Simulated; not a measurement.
# InNHo3, PBE: a self-consistent calculation at fixed positions

Program: an electronic-structure code (development build), plane waves with its own PAW datasets. The cell is a known structure type with other elements put in, at an estimated volume. It was generated, and needn't be a real material.

## Input

Lengths are in Å, energies in eV and positions fractional. Keys for the starting density, mixing and convergence are left out.

```yaml
crystal:
  lattice:
    - [4.78049714, 0.0, 0.0]
    - [0.0, 4.78049714, 0.0]
    - [0.0, 0.0, 4.78049714]
  atoms:
    - { symbol: In, position: [0.0, 0.0, 0.0], spin: 0.0 }
    - { symbol: "N", position: [0.5, 0.5, 0.5], spin: 0.0 }
    - { symbol: Ho, position: [0.5, 0.5, 0.0], spin: 4.0 }
    - { symbol: Ho, position: [0.0, 0.5, 0.5], spin: 4.0 }
    - { symbol: Ho, position: [0.5, 0.0, 0.5], spin: 4.0 }
kpoints:
  mp_grid: { grid: [4, 4, 4], shift: [0.0, 0.0, 0.0] }
magnetization:
  spin_polarized: true
scf:
  occupations: { method: tetrahedron }
hamiltonian:
  pseudopotentials: { kind: paw }
  xc: pbe
basis:
  ecutwfc: 420
```

## Result

- Free energy: -39944.2119 eV per cell, -7988.8424 eV per atom (its zero depends on the PAW datasets)
- Valence electrons: 81
- k-points at the start of the run: 36 (the crystal's symmetry wasn't imposed)
- Spin: collinear
- Total spin moment of the cell: about 11.0 μB

Electrons near each atom are the smooth valence density's integral over a sphere (radii in Å: In 1.40, N 1.02, Ho 1.40). The spheres may overlap, only waves up to 11 Å⁻¹ are summed, and the values aren't ionic charges. The spin moments are the program's own, from other spheres that don't overlap.

| Atom | Electrons | Spin moment, μB |
|---|---|---|
| In 1 | 11.58 | 0.01 |
| N 2 | 4.88 | 0.01 |
| Ho 3 | 18.95 | 3.61 |
| Ho 4 | 18.95 | 3.61 |
| Ho 5 | 18.96 | 3.60 |

Long-wave Fourier components of the smooth valence density, as its integral over the cell times exp(-iG·r), in electrons:

| h k l | d, Å | Re | Im |
|---|---|---|---|
| 0 0 1 | 4.780 | -11.2 | 0.00 |
| 0 1 0 | 4.780 | -11.2 | 0.00 |
| 1 0 0 | 4.780 | -11.2 | 0.00 |
| 0 1 1 | 3.380 | -2.34 | 0.00 |
| 0 1 -1 | 3.380 | -2.34 | 0.00 |
| 1 0 1 | 3.380 | -2.34 | 0.00 |
| 1 0 -1 | 3.380 | -2.33 | 0.00 |
| 1 1 0 | 3.380 | -2.34 | 0.00 |
| 1 -1 0 | 3.380 | -2.34 | 0.00 |
| 1 1 1 | 2.760 | 41.8 | 0.00 |
| 1 1 -1 | 2.760 | 41.8 | 0.00 |
| 1 -1 1 | 2.760 | 41.8 | 0.00 |
| 1 -1 -1 | 2.760 | 41.8 | 0.00 |
| 0 0 2 | 2.390 | 42.6 | 0.00 |

This state isn't known to be the ground state. An open f shell has many self-consistent states, and a run often ends in a higher one.
